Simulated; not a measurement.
# F4I2Bi2Ba2, PBE: a self-consistent calculation at fixed positions

Program: an electronic-structure code (development build), plane waves with its own PAW datasets. The cell is a known structure type with other elements put in, then strained and with its atoms displaced. It was generated, and needn't be a real material.

## Input

Lengths are in Å, energies in eV and positions fractional. Keys for the starting density, mixing and convergence are left out.

```yaml
crystal:
  lattice:
    - [6.287566, -0.01127, -0.021253]
    - [3.156845, -7.176907, 0.000991]
    - [0.020452, 0.009645, -6.021783]
  atoms:
    - { symbol: F, position: [0.266287, 0.992977, 0.011308] }
    - { symbol: F, position: [0.76375, 0.987333, 0.500862] }
    - { symbol: F, position: [0.772373, 0.98768, 0.989212] }
    - { symbol: F, position: [0.247556, 0.002978, 0.480719] }
    - { symbol: I, position: [0.748529, 0.500039, 0.743316] }
    - { symbol: I, position: [0.275514, 0.483741, 0.23672] }
    - { symbol: Bi, position: [0.081614, 0.850438, 0.778484] }
    - { symbol: Bi, position: [0.94191, 0.136064, 0.281047] }
    - { symbol: Ba, position: [0.386639, 0.238618, 0.771423] }
    - { symbol: Ba, position: [0.576734, 0.811432, 0.230771] }
kpoints:
  mp_grid: { grid: [3, 3, 3], shift: [0.5, 0.5, 0.5] }
magnetization:
  spin_polarized: false
scf:
  occupations: { method: fermi_dirac }
  lower_state_search: "off"
hamiltonian:
  pseudopotentials: { kind: paw }
  xc: pbe
basis:
  ecutwfc: 420
```

## Result

- Free energy: -54958.0386 eV per cell, -5495.8039 eV per atom (its zero depends on the PAW datasets)
- Energy extrapolated to zero smearing: -54957.9490 eV per cell
- Valence electrons: 112
- k-points at the start of the run: 14
- Spin: not polarised

Electrons near each atom are the smooth valence density's integral over a sphere (radii in Å: F 0.96, I 1.40, Bi 1.40, Ba 1.40). The spheres may overlap, only waves up to 11 Å⁻¹ are summed, and the values aren't ionic charges.

| Atom | Electrons |
|---|---|
| F 1 | 6.74 |
| F 2 | 6.69 |
| F 3 | 6.72 |
| F 4 | 6.73 |
| I 5 | 15.10 |
| I 6 | 15.11 |
| Bi 7 | 12.70 |
| Bi 8 | 12.72 |
| Ba 9 | 7.32 |
| Ba 10 | 7.40 |

Long-wave Fourier components of the smooth valence density, as its integral over the cell times exp(-iG·r), in electrons:

| h k l | d, Å | Re | Im |
|---|---|---|---|
| 0 1 0 | 7.171 | 16.0 | -0.17 |
| 0 0 1 | 6.022 | 2.28 | -0.71 |
| 1 1 0 | 5.766 | 12.6 | -0.27 |
| 1 0 0 | 5.751 | 8.99 | -2.80 |
| 0 1 -1 | 4.619 | 6.41 | 6.77 |
| 0 1 1 | 4.604 | -7.34 | 0.02 |
| 1 1 1 | 4.175 | 6.49 | 3.49 |
| 1 0 1 | 4.175 | -14.2 | -1.35 |
| 1 1 -1 | 4.154 | -8.52 | 3.23 |
| 1 0 -1 | 4.143 | 10.3 | -5.65 |
| 1 2 0 | 3.812 | 8.46 | -0.97 |
| 1 -1 0 | 3.799 | 12.7 | -0.09 |
| 0 2 0 | 3.586 | 34.8 | 6.71 |
| 1 2 1 | 3.223 | -44.7 | 2.19 |

This state isn't known to be the ground state.
